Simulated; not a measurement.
# Pt3Yb3Ga3, PBE: a self-consistent calculation at fixed positions

Program: an electronic-structure code (development build), plane waves with its own PAW datasets. The cell is a known structure type with other elements put in, at an estimated volume. It was generated, and needn't be a real material.

## Input

Lengths are in Å, energies in eV and positions fractional. Keys for the starting density, mixing and convergence are left out.

```yaml
crystal:
  lattice:
    - [6.93984215, 0.0, 0.0]
    - [-3.46992157, 6.01008354, 0.0]
    - [0.0, 0.0, 3.71035533]
  atoms:
    - { symbol: Pt, position: [0.3333, 0.6667, 0.0] }
    - { symbol: Pt, position: [0.6667, 0.3333, 0.0] }
    - { symbol: Yb, position: [0.605, 0.0, 0.5] }
    - { symbol: Yb, position: [0.395, 0.395, 0.5] }
    - { symbol: Yb, position: [0.0, 0.605, 0.5] }
    - { symbol: Pt, position: [0.0, 0.0, 0.5] }
    - { symbol: Ga, position: [0.265, 0.0, 0.0] }
    - { symbol: Ga, position: [0.735, 0.735, 0.0] }
    - { symbol: Ga, position: [0.0, 0.265, 0.0] }
kpoints:
  mp_grid: { grid: [3, 3, 5], shift: [0.0, 0.0, 0.0] }
magnetization:
  spin_polarized: true
scf:
  occupations: { method: fermi_dirac, width: 0.0372 }
hamiltonian:
  pseudopotentials: { kind: paw }
  xc: pbe
basis:
  ecutwfc: 420
```

## Result

- Free energy: -90310.3771 eV per cell, -10034.4863 eV per atom (its zero depends on the PAW datasets)
- Energy extrapolated to zero smearing: -90310.3558 eV per cell
- Valence electrons: 165
- k-points at the start of the run: 12
- Spin: collinear, with every site's spin moment under 0.01 μB

Electrons near each atom are the smooth valence density's integral over a sphere (radii in Å: Pt 1.40, Yb 1.40, Ga 1.40). The spheres may overlap, only waves up to 11 Å⁻¹ are summed, and the values aren't ionic charges.

| Atom | Electrons |
|---|---|
| Pt 1 | 17.27 |
| Pt 2 | 17.27 |
| Yb 3 | 22.33 |
| Yb 4 | 22.33 |
| Yb 5 | 22.33 |
| Pt 6 | 17.39 |
| Ga 7 | 12.36 |
| Ga 8 | 12.36 |
| Ga 9 | 12.36 |

Long-wave Fourier components of the smooth valence density, as the integral over the cell of the density times exp(-iG·r), in electrons:

| h k l | d, Å | Re | Im |
|---|---|---|---|
| 0 1 0 | 6.010 | -2.95 | 0.00 |
| 1 0 0 | 6.010 | -2.95 | 0.00 |
| 1 -1 0 | 6.010 | -2.96 | 0.00 |
| 0 0 1 | 3.710 | -12.0 | 0.00 |
| 1 1 0 | 3.470 | 1.61 | 17.8 |
| 1 -2 0 | 3.470 | 1.61 | 17.8 |
| 2 -1 0 | 3.470 | 1.61 | -17.8 |
| 0 1 1 | 3.157 | -5.44 | 0.00 |
| 0 1 -1 | 3.157 | -5.44 | 0.00 |
| 1 0 1 | 3.157 | -5.44 | 0.00 |
| 1 0 -1 | 3.157 | -5.44 | 0.00 |
| 1 -1 1 | 3.157 | -5.45 | 0.00 |
| 1 -1 -1 | 3.157 | -5.45 | 0.00 |
| 0 2 0 | 3.005 | 15.9 | 0.00 |

This state isn't known to be the ground state.
